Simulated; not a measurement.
# O8BaTa2Bi2, r2SCAN: a self-consistent calculation at fixed positions

Program: an electronic-structure code (development build), plane waves with its own PAW datasets. The cell is a crystal's, with a point defect. It was generated, and needn't be a real material.

## Input

Lengths are in Å, energies in eV and positions fractional. Keys for the starting density, mixing and convergence are left out.

```yaml
crystal:
  lattice:
    - [-0.030451, 3.935776, 0.003876]
    - [3.962499, -0.030451, 0.031451]
    - [1.86355, 1.940035, -12.777516]
  atoms:
    - { symbol: O, position: [0.330803, 0.257731, 0.338753] }
    - { symbol: O, position: [0.621664, 0.737218, 0.683629] }
    - { symbol: Ba, position: [0.978596, 0.039017, 0.026528] }
    - { symbol: Ta, position: [0.43518, 0.357013, 0.178127] }
    - { symbol: Ta, position: [0.628514, 0.608835, 0.821853] }
    - { symbol: O, position: [0.796824, 0.254496, 0.506205] }
    - { symbol: O, position: [0.255349, 0.705843, 0.499971] }
    - { symbol: O, position: [0.943187, 0.464768, 0.147372] }
    - { symbol: O, position: [0.519325, 0.892889, 0.164352] }
    - { symbol: O, position: [0.084723, 0.54775, 0.852484] }
    - { symbol: O, position: [0.520773, 0.082063, 0.849933] }
    - { symbol: Bi, position: [0.286954, 0.264559, 0.590467] }
    - { symbol: Bi, position: [0.75149, 0.756857, 0.403621] }
kpoints:
  mp_grid: { grid: [5, 5, 2], shift: [0.5, 0.0, 0.0] }
magnetization:
  spin_polarized: false
scf:
  occupations: { method: fermi_dirac, width: 0.0251 }
  lower_state_search: "off"
hamiltonian:
  pseudopotentials: { kind: paw }
  xc: r2scan
basis:
  ecutwfc: 500
```

## Result

- Free energy: -55229.3826 eV per cell, -4248.4140 eV per atom (its zero depends on the PAW datasets)
- Energy extrapolated to zero smearing: -55229.3775 eV per cell
- Valence electrons: 114
- k-points at the start of the run: 26
- Spin: not polarised

Electrons near each atom are the smooth valence density's integral over a sphere (radii in Å: O 0.95, Ba 1.40, Ta 1.40, Bi 1.40). The spheres may overlap, only waves up to 11 Å⁻¹ are summed, and the values aren't ionic charges.

| Atom | Electrons |
|---|---|
| O 1 | 5.60 |
| O 2 | 5.74 |
| Ba 3 | 7.57 |
| Ta 4 | 11.57 |
| Ta 5 | 11.81 |
| O 6 | 5.70 |
| O 7 | 5.78 |
| O 8 | 5.81 |
| O 9 | 5.84 |
| O 10 | 5.79 |
| O 11 | 5.74 |
| Bi 12 | 12.82 |
| Bi 13 | 12.58 |

Long-wave Fourier components of the smooth valence density, as its integral over the cell times exp(-iG·r), in electrons:

| h k l | d, Å | Re | Im |
|---|---|---|---|
| 0 0 1 | 12.794 | -7.55 | -1.64 |
| 0 0 2 | 6.397 | 1.00 | -1.26 |
| 0 0 3 | 4.265 | -28.4 | -2.78 |
| 0 1 0 | 3.925 | -10.6 | -1.72 |
| 0 1 1 | 3.906 | -5.23 | -2.90 |
| 1 0 0 | 3.891 | -16.1 | 2.83 |
| 1 0 1 | 3.888 | 1.26 | 1.56 |
| 0 1 -1 | 3.615 | 6.38 | 1.97 |
| 1 0 -1 | 3.576 | 3.24 | 4.52 |
| 0 1 2 | 3.571 | -6.50 | -3.42 |
| 1 0 2 | 3.571 | 4.79 | -0.74 |
| 0 0 4 | 3.199 | -20.2 | -2.03 |
| 0 1 -2 | 3.157 | 20.8 | -2.67 |
| 1 0 -2 | 3.123 | 25.5 | -3.74 |

This state isn't known to be the ground state.
